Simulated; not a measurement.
# Ba2Ca4, a composed functional: a self-consistent calculation at fixed positions

Program: an electronic-structure code (development build), plane waves with its own PAW datasets. The cell is a known structure type with other elements put in, at an estimated volume. It was generated, and needn't be a real material.

## Input

Lengths are in Å, energies in eV and positions fractional. Keys for the starting density, mixing and convergence are left out.

```yaml
crystal:
  lattice:
    - [2.966843, 5.138721, 0.0]
    - [-2.966843, 5.138721, 0.0]
    - [0.0, 0.0, 7.726614]
  atoms:
    - { symbol: Ba, position: [0.3333, 0.3334, 0.276] }
    - { symbol: Ba, position: [0.6666, 0.6667, 0.776] }
    - { symbol: Ca, position: [0.0, 0.0, 0.028] }
    - { symbol: Ca, position: [0.0, 0.0, 0.528] }
    - { symbol: Ca, position: [0.3333, 0.3334, 0.796] }
    - { symbol: Ca, position: [0.6666, 0.6667, 0.296] }
kpoints:
  mp_grid: { grid: [2, 2, 1], shift: [0, 0, 0] }
magnetization:
  spin_polarized: false
scf:
  occupations: { method: fermi_dirac }
hamiltonian:
  pseudopotentials: { kind: paw }
  xc: { preset: r2scan0, exx: 0.064 }
basis:
  ecutwfc: 500
```

## Result

The hybrid ran on the mesh above. Its free energy and density were then corrected to a 4×4×3 mesh, by adding the change that an r2SCAN run showed between the two meshes.

- Free energy: -19214.0203 eV per cell, -3202.3367 eV per atom (its zero depends on the PAW datasets)
- Valence electrons: 60
- k-points at the start of the run: 3
- Spin: not polarised

Electrons near each atom are the smooth valence density's integral over a sphere (radii in Å: Ba 1.40, Ca 1.40). The spheres may overlap, only waves up to 11 Å⁻¹ are summed, and the values aren't ionic charges.

| Atom | Electrons |
|---|---|
| Ba 1 | 7.43 |
| Ba 2 | 7.43 |
| Ca 3 | 8.34 |
| Ca 4 | 8.34 |
| Ca 5 | 8.41 |
| Ca 6 | 8.41 |

Long-wave Fourier components of the smooth valence density, as its integral over the cell times exp(-iG·r), in electrons:

| h k l | d, Å | Re | Im |
|---|---|---|---|
| 0 1 0 | 5.139 | 1.21 | 0.00 |
| 1 0 0 | 5.139 | 1.21 | 0.00 |
| 1 1 0 | 5.139 | 1.22 | 0.00 |
| 0 1 1 | 4.279 | 2.27 | -1.90 |
| 0 1 -1 | 4.279 | -2.27 | -1.90 |
| 1 0 1 | 4.279 | 2.27 | -1.90 |
| 1 0 -1 | 4.279 | -2.27 | -1.90 |
| 1 1 1 | 4.279 | -2.27 | 1.90 |
| 1 1 -1 | 4.279 | 2.27 | 1.90 |
| 0 0 2 | 3.863 | -7.82 | 5.76 |
| 0 1 2 | 3.088 | 18.6 | -8.08 |
| 0 1 -2 | 3.088 | 18.6 | 8.07 |
| 1 0 2 | 3.088 | 18.6 | -8.07 |
| 1 0 -2 | 3.088 | 18.6 | 8.08 |

This state isn't known to be the ground state.
